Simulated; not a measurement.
# Zr2Au, r2SCAN: a self-consistent calculation at fixed positions

Program: an electronic-structure code (development build), plane waves with its own PAW datasets. The cell matches entry 1510330 of the Crystallography Open Database, at 0.996 times its volume per atom.

## Input

Lengths are in Å, energies in eV and positions fractional. Keys for the starting density, mixing and convergence are left out.

```yaml
crystal:
  lattice:
    - [0.0, 3.267226, 0.0]
    - [3.267226, 0.0, 0.0]
    - [1.633613, 1.633613, -5.74161]
  atoms:
    - { symbol: Zr, position: [0.34, 0.34, 0.32] }
    - { symbol: Zr, position: [0.66, 0.66, 0.68] }
    - { symbol: Au, position: [0.0, 0.0, 0.0] }
kpoints:
  mp_grid: { grid: [6, 6, 3], shift: [0.0, 0.0, 0.5] }
magnetization:
  spin_polarized: false
scf:
  occupations: { method: methfessel_paxton, width: 0.2976 }
  lower_state_search: "off"
hamiltonian:
  pseudopotentials: { kind: paw }
  xc: r2scan
basis:
  ecutwfc: 500
```

## Result

- Free energy: -21554.8869 eV per cell, -7184.9623 eV per atom (its zero depends on the PAW datasets)
- Energy extrapolated to zero smearing: -21554.8869 eV per cell
- Valence electrons: 43
- k-points at the start of the run: 34
- Spin: not polarised

Electrons near each atom are the smooth valence density's integral over a sphere (radii in Å: Zr 1.40, Au 1.40). The spheres may overlap, only waves up to 11 Å⁻¹ are summed, and the values aren't ionic charges.

| Atom | Electrons |
|---|---|
| Zr 1 | 10.02 |
| Zr 2 | 10.02 |
| Au 3 | 18.04 |

Long-wave Fourier components of the smooth valence density, as its integral over the cell times exp(-iG·r), in electrons:

| h k l | d, Å | Re | Im |
|---|---|---|---|
| 0 0 1 | 5.742 | 8.21 | 0.00 |
| 0 1 0 | 3.143 | 5.61 | 0.00 |
| 0 1 1 | 3.143 | 5.61 | 0.00 |
| 1 0 0 | 3.143 | 5.61 | 0.00 |
| 1 0 1 | 3.143 | 5.61 | 0.00 |
| 0 0 2 | 2.871 | 4.29 | 0.00 |
| 0 1 2 | 2.485 | 18.6 | 0.00 |
| 0 1 -1 | 2.485 | 18.6 | 0.00 |
| 1 0 2 | 2.485 | 18.6 | 0.00 |
| 1 0 -1 | 2.485 | 18.6 | 0.00 |
| 1 1 1 | 2.310 | 16.9 | 0.00 |
| 1 -1 0 | 2.310 | 16.9 | 0.00 |
| 1 1 0 | 2.143 | 4.85 | 0.00 |
| 1 1 2 | 2.143 | 4.85 | 0.00 |

This state isn't known to be the ground state.
